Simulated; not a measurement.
# Sr2B4Ir4, PBE: a self-consistent calculation at fixed positions

Program: an electronic-structure code (development build), plane waves with its own PAW datasets. The cell is strained, with displaced atoms. It was generated, and needn't be a real material.

## Input

Lengths are in Å, energies in eV and positions fractional. Keys for the starting density, mixing and convergence are left out.

```yaml
crystal:
  lattice:
    - [0.006385, 4.758944, 3.041642]
    - [0.006748, -4.770065, 3.058995]
    - [5.426437, 0.005354, -3.038635]
  atoms:
    - { symbol: Sr, position: [0.970509, 0.960805, 0.991939] }
    - { symbol: Sr, position: [0.732011, 0.252048, 0.516423] }
    - { symbol: B, position: [0.304917, 0.648028, 0.961725] }
    - { symbol: B, position: [0.664767, 0.31613, 0.005041] }
    - { symbol: B, position: [0.443936, 0.59907, 0.506355] }
    - { symbol: B, position: [0.008936, 0.897556, 0.474951] }
    - { symbol: Ir, position: [0.396351, 0.413004, 0.77904] }
    - { symbol: Ir, position: [0.606502, 0.62864, 0.213108] }
    - { symbol: Ir, position: [0.374058, 0.871416, 0.745348] }
    - { symbol: Ir, position: [0.04518, 0.59719, 0.192937] }
kpoints:
  mp_grid: { grid: [4, 4, 4], shift: [0.5, 0.5, 0.5] }
magnetization:
  spin_polarized: false
scf:
  occupations: { method: fermi_dirac }
  lower_state_search: "off"
hamiltonian:
  pseudopotentials: { kind: paw }
  xc: pbe
basis:
  ecutwfc: 420
```

## Result

- Free energy: -55455.4205 eV per cell, -5545.5420 eV per atom (its zero depends on the PAW datasets)
- Energy extrapolated to zero smearing: -55455.3808 eV per cell
- Valence electrons: 100
- k-points at the start of the run: 32
- Spin: not polarised

Electrons near each atom are the smooth valence density's integral over a sphere (radii in Å: Sr 1.40, B 1.15, Ir 1.40). The spheres may overlap, only waves up to 11 Å⁻¹ are summed, and the values aren't ionic charges.

| Atom | Electrons |
|---|---|
| Sr 1 | 8.20 |
| Sr 2 | 8.09 |
| B 3 | 3.59 |
| B 4 | 3.62 |
| B 5 | 2.79 |
| B 6 | 2.85 |
| Ir 7 | 16.62 |
| Ir 8 | 16.68 |
| Ir 9 | 16.27 |
| Ir 10 | 16.40 |

Long-wave Fourier components of the smooth valence density, as its integral over the cell times exp(-iG·r), in electrons:

| h k l | d, Å | Re | Im |
|---|---|---|---|
| 0 0 1 | 5.433 | 10.5 | 2.43 |
| 1 -1 0 | 4.764 | 0.96 | -1.66 |
| 0 1 0 | 4.658 | -18.2 | 17.3 |
| 1 0 0 | 4.645 | -13.4 | -5.99 |
| 0 1 -1 | 4.644 | -17.8 | -7.93 |
| 1 0 -1 | 4.632 | -15.9 | 16.7 |
| 1 -1 -1 | 3.582 | 11.8 | 1.10 |
| 1 -1 1 | 3.582 | 4.09 | -2.58 |
| 1 1 -1 | 3.050 | 0.22 | -5.71 |
| 0 1 1 | 2.967 | 7.40 | 18.9 |
| 1 0 1 | 2.964 | 20.3 | -19.8 |
| 0 1 -2 | 2.957 | 8.92 | -20.4 |
| 1 0 -2 | 2.954 | 12.7 | 18.1 |
| 1 -2 0 | 2.732 | -7.11 | 2.64 |

This state isn't known to be the ground state.
